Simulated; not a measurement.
# Ti, r2SCAN: a self-consistent calculation at fixed positions

Program: an electronic-structure code (development build), plane waves with its own PAW datasets. The system is an isolated atom, molecule or cluster in a periodic box.

## Input

Lengths are in Å, energies in eV and positions fractional. Keys for the starting density, mixing and convergence are left out.

```yaml
crystal:
  lattice:
    - [10.151794, 0.0, 0.0]
    - [0.0, 9.93125, 0.0]
    - [0.0, 0.0, 10.142921]
  atoms:
    - { symbol: Ti, position: [0.5, 0.5, 0.5], spin: 3.0 }
kpoints:
  mp_grid: { grid: [1, 1, 1], shift: [0.0, 0.0, 0.0] }
magnetization:
  spin_polarized: true
scf:
  occupations: { method: gaussian, width: 0.1554 }
hamiltonian:
  pseudopotentials: { kind: paw }
  xc: r2scan
basis:
  ecutwfc: 500
total_charge: -1
```

## Result

- Free energy: -2501.7208 eV per cell, -2501.7208 eV per atom (its zero depends on the PAW datasets)
- Energy extrapolated to zero smearing: -2501.7208 eV per cell
- Valence electrons: 13
- k-points at the start of the run: 1 (the crystal's symmetry wasn't imposed)
- Spin: collinear
- Total spin moment of the cell: about 3.0 μB

Electrons near each atom are the smooth valence density's integral over a sphere (radii in Å: Ti 1.40). The spheres may overlap, only waves up to 11 Å⁻¹ are summed, and the values aren't ionic charges. The spin moments are the program's own, from other spheres that don't overlap.

| Atom | Electrons | Spin moment, μB |
|---|---|---|
| Ti 1 | 10.61 | 3.20 |

Long-wave Fourier components of the smooth valence density, as its integral over the cell times exp(-iG·r), in electrons:

| h k l | d, Å | Re | Im |
|---|---|---|---|
| 1 0 0 | 10.152 | -11.7 | 0.00 |
| 0 0 1 | 10.143 | -11.7 | 0.00 |
| 0 1 0 | 9.931 | -11.6 | 0.00 |
| 1 0 1 | 7.175 | 10.9 | 0.00 |
| 1 0 -1 | 7.175 | 10.9 | 0.00 |
| 1 1 0 | 7.099 | 10.8 | 0.00 |
| 1 -1 0 | 7.099 | 10.8 | 0.00 |
| 0 1 1 | 7.096 | 10.8 | 0.00 |
| 0 1 -1 | 7.096 | 10.8 | 0.00 |
| 1 1 1 | 5.816 | -10.2 | 0.00 |
| 1 1 -1 | 5.816 | -10.3 | 0.00 |
| 1 -1 1 | 5.816 | -10.2 | 0.00 |
| 1 -1 -1 | 5.816 | -10.2 | 0.00 |
| 2 0 0 | 5.076 | 9.79 | 0.00 |

This state isn't known to be the ground state.
